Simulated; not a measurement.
# BiLi7O6, r2SCAN: a self-consistent calculation at fixed positions

Program: an electronic-structure code (development build), plane waves with its own PAW datasets. The cell is a known structure type with other elements put in, then strained and with its atoms displaced. It was generated, and needn't be a real material.

## Input

Lengths are in Å, energies in eV and positions fractional. Keys for the starting density, mixing and convergence are left out.

```yaml
crystal:
  lattice:
    - [4.024427, 2.324923, 2.33474]
    - [-4.028531, 2.332651, 2.33412]
    - [0.004641, -4.647269, 2.324133]
  atoms:
    - { symbol: Bi, position: [0.991868, 0.988762, 0.002803] }
    - { symbol: Li, position: [0.514964, 0.464357, 0.510489] }
    - { symbol: O, position: [0.271453, 0.897275, 0.277353] }
    - { symbol: O, position: [0.206183, 0.267209, 0.910099] }
    - { symbol: O, position: [0.909948, 0.248047, 0.25138] }
    - { symbol: O, position: [0.723883, 0.08579, 0.709606] }
    - { symbol: O, position: [0.080845, 0.727455, 0.713428] }
    - { symbol: O, position: [0.694806, 0.729206, 0.091462] }
    - { symbol: Li, position: [0.672624, 0.367821, 0.994991] }
    - { symbol: Li, position: [0.968491, 0.656109, 0.330137] }
    - { symbol: Li, position: [0.332203, 0.023492, 0.678277] }
    - { symbol: Li, position: [0.352616, 0.651457, 0.968507] }
    - { symbol: Li, position: [0.025503, 0.331699, 0.68152] }
    - { symbol: Li, position: [0.655107, 0.985847, 0.348664] }
kpoints:
  mp_grid: { grid: [4, 4, 4], shift: [0.0, 0.0, 0.0] }
magnetization:
  spin_polarized: false
scf:
  occupations: { method: gaussian, width: 0.019 }
  lower_state_search: "off"
hamiltonian:
  pseudopotentials: { kind: paw }
  xc: r2scan
basis:
  ecutwfc: 500
```

## Result

- Free energy: -17263.6429 eV per cell, -1233.1174 eV per atom (its zero depends on the PAW datasets)
- Energy extrapolated to zero smearing: -17263.6429 eV per cell
- Valence electrons: 72
- k-points at the start of the run: 36
- Spin: not polarised

Electrons near each atom are the smooth valence density's integral over a sphere (radii in Å: Bi 1.40, Li 1.40, O 0.95). The spheres may overlap, only waves up to 11 Å⁻¹ are summed, and the values aren't ionic charges.

| Atom | Electrons |
|---|---|
| Bi 1 | 14.09 |
| Li 2 | 2.23 |
| O 3 | 5.78 |
| O 4 | 5.98 |
| O 5 | 5.89 |
| O 6 | 5.80 |
| O 7 | 5.80 |
| O 8 | 5.86 |
| Li 9 | 3.97 |
| Li 10 | 4.18 |
| Li 11 | 4.13 |
| Li 12 | 4.59 |
| Li 13 | 5.48 |
| Li 14 | 4.82 |

Long-wave Fourier components of the smooth valence density, as its integral over the cell times exp(-iG·r), in electrons:

| h k l | d, Å | Re | Im |
|---|---|---|---|
| 0 1 0 | 4.944 | 15.6 | 0.68 |
| 1 0 0 | 4.940 | 16.2 | 1.10 |
| 0 0 1 | 4.931 | 14.9 | 0.47 |
| 0 1 -1 | 4.031 | 0.52 | 1.01 |
| 1 -1 0 | 4.027 | 3.81 | 2.84 |
| 1 0 -1 | 4.024 | 3.09 | -0.96 |
| 1 1 0 | 3.130 | 8.00 | -1.72 |
| 1 1 -1 | 3.125 | 15.9 | -2.54 |
| 1 0 1 | 3.124 | 10.3 | 1.24 |
| 0 1 1 | 3.123 | 7.89 | -0.58 |
| 1 -1 1 | 3.121 | 16.4 | 3.02 |
| 1 -1 -1 | 3.117 | 16.3 | 3.28 |
| 0 2 0 | 2.472 | -3.85 | 0.30 |
| 0 2 -1 | 2.471 | -8.55 | 0.13 |

This state isn't known to be the ground state.
